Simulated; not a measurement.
# K2NiO2, PBE: a self-consistent calculation at fixed positions

Program: an electronic-structure code (development build), plane waves with its own PAW datasets. The cell matches entry 1530497 of the Crystallography Open Database, at 0.988 times its volume per atom.

## Input

Lengths are in Å, energies in eV and positions fractional. Keys for the starting density, mixing and convergence are left out.

```yaml
crystal:
  lattice:
    - [0.0, 3.936918, 0.0]
    - [3.936918, 0.0, 0.0]
    - [1.968459, 1.968459, -6.393408]
  atoms:
    - { symbol: K, position: [0.6574, 0.6574, 0.6852] }
    - { symbol: K, position: [0.3426, 0.3426, 0.3148] }
    - { symbol: Ni, position: [0.0, 0.0, 0.0] }
    - { symbol: O, position: [0.8686, 0.8686, 0.2628] }
    - { symbol: O, position: [0.1314, 0.1314, 0.7372] }
kpoints:
  mp_grid: { grid: [5, 5, 3], shift: [0.0, 0.0, 0.5] }
magnetization:
  spin_polarized: false
scf:
  occupations: { method: fermi_dirac }
  lower_state_search: "off"
hamiltonian:
  pseudopotentials: { kind: paw }
  xc: pbe
basis:
  ecutwfc: 420
```

## Result

- Free energy: -10050.5089 eV per cell, -2010.1018 eV per atom (its zero depends on the PAW datasets)
- Energy extrapolated to zero smearing: -10050.3828 eV per cell
- Valence electrons: 48
- k-points at the start of the run: 24
- Spin: not polarised

Electrons near each atom are the smooth valence density's integral over a sphere (radii in Å: K 1.40, Ni 1.38, O 0.95). The spheres may overlap, only waves up to 11 Å⁻¹ are summed, and the values aren't ionic charges.

| Atom | Electrons |
|---|---|
| K 1 | 7.86 |
| K 2 | 7.86 |
| Ni 3 | 18.76 |
| O 4 | 5.64 |
| O 5 | 5.64 |

Long-wave Fourier components of the smooth valence density, as its integral over the cell times exp(-iG·r), in electrons:

| h k l | d, Å | Re | Im |
|---|---|---|---|
| 0 0 1 | 6.393 | 9.79 | 0.00 |
| 0 1 0 | 3.763 | 15.1 | 0.00 |
| 0 1 1 | 3.763 | 15.1 | 0.00 |
| 1 0 0 | 3.763 | 15.1 | 0.00 |
| 1 0 1 | 3.763 | 15.1 | 0.00 |
| 0 0 2 | 3.197 | -2.72 | 0.00 |
| 0 1 2 | 2.892 | 16.0 | 0.00 |
| 0 1 -1 | 2.892 | 16.0 | 0.00 |
| 1 0 2 | 2.892 | 16.0 | 0.00 |
| 1 0 -1 | 2.892 | 16.0 | 0.00 |
| 1 1 1 | 2.784 | 30.9 | 0.00 |
| 1 -1 0 | 2.784 | 30.9 | 0.00 |
| 1 1 0 | 2.552 | 8.21 | 0.00 |
| 1 1 2 | 2.552 | 8.21 | 0.00 |

This state isn't known to be the ground state.
